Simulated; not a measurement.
# Ca2O6Cd2, r2SCAN: a self-consistent calculation at fixed positions

Program: an electronic-structure code (development build), plane waves with its own PAW datasets. The cell is a known structure type with other elements put in, at an estimated volume. It was generated, and needn't be a real material.

## Input

Lengths are in Å, energies in eV and positions fractional. Keys for the starting density, mixing and convergence are left out.

```yaml
crystal:
  lattice:
    - [0.0, 3.884649, 3.884649]
    - [3.884649, 0.0, 3.884649]
    - [3.884649, 3.884649, 0.0]
  atoms:
    - { symbol: Ca, position: [0.0, 0.0, 0.0] }
    - { symbol: O, position: [0.0, 0.0, 0.5] }
    - { symbol: O, position: [0.5, 0.5, 0.0] }
    - { symbol: O, position: [0.5, 0.0, 0.0] }
    - { symbol: O, position: [0.0, 0.5, 0.5] }
    - { symbol: O, position: [0.5, 0.0, 0.5] }
    - { symbol: O, position: [0.0, 0.5, 0.0] }
    - { symbol: Ca, position: [0.5, 0.5, 0.5] }
    - { symbol: Cd, position: [0.25, 0.25, 0.25] }
    - { symbol: Cd, position: [0.75, 0.75, 0.75] }
kpoints:
  mp_grid: { grid: [4, 4, 4], shift: [0.0, 0.0, 0.0] }
magnetization:
  spin_polarized: false
scf:
  occupations: { method: gaussian, width: 0.0985 }
  lower_state_search: "off"
hamiltonian:
  pseudopotentials: { kind: paw }
  xc: r2scan
basis:
  ecutwfc: 500
```

## Result

- Free energy: -23586.8706 eV per cell, -2358.6871 eV per atom (its zero depends on the PAW datasets)
- Energy extrapolated to zero smearing: -23586.8541 eV per cell
- Valence electrons: 96
- k-points at the start of the run: 8
- Spin: not polarised

Electrons near each atom are the smooth valence density's integral over a sphere (radii in Å: Ca 1.40, O 0.95, Cd 1.40). The spheres may overlap, only waves up to 11 Å⁻¹ are summed, and the values aren't ionic charges.

| Atom | Electrons |
|---|---|
| Ca 1 | 8.31 |
| O 2 | 5.74 |
| O 3 | 5.74 |
| O 4 | 5.74 |
| O 5 | 5.74 |
| O 6 | 5.74 |
| O 7 | 5.74 |
| Ca 8 | 8.31 |
| Cd 9 | 20.10 |
| Cd 10 | 20.10 |

Long-wave Fourier components of the smooth valence density, as its integral over the cell times exp(-iG·r), in electrons:

| h k l | d, Å | Re | Im |
|---|---|---|---|
| 1 1 0 | 3.885 | -27.5 | 0.00 |
| 0 1 1 | 3.885 | -27.5 | 0.00 |
| 1 0 1 | 3.885 | -27.5 | 0.00 |
| 1 -1 0 | 2.747 | 26.8 | 0.00 |
| 0 1 -1 | 2.747 | 26.8 | 0.00 |
| 1 0 -1 | 2.747 | 26.8 | 0.00 |
| 1 2 1 | 2.747 | 26.8 | 0.00 |
| 2 1 1 | 2.747 | 26.8 | 0.00 |
| 1 1 2 | 2.747 | 26.8 | 0.00 |
| 0 2 0 | 2.243 | 8.33 | 0.00 |
| 2 0 0 | 2.243 | 8.33 | 0.00 |
| 0 0 2 | 2.243 | 8.33 | 0.00 |
| 2 2 2 | 2.243 | 8.33 | 0.00 |
| 2 2 0 | 1.942 | 42.1 | 0.00 |

This state isn't known to be the ground state.
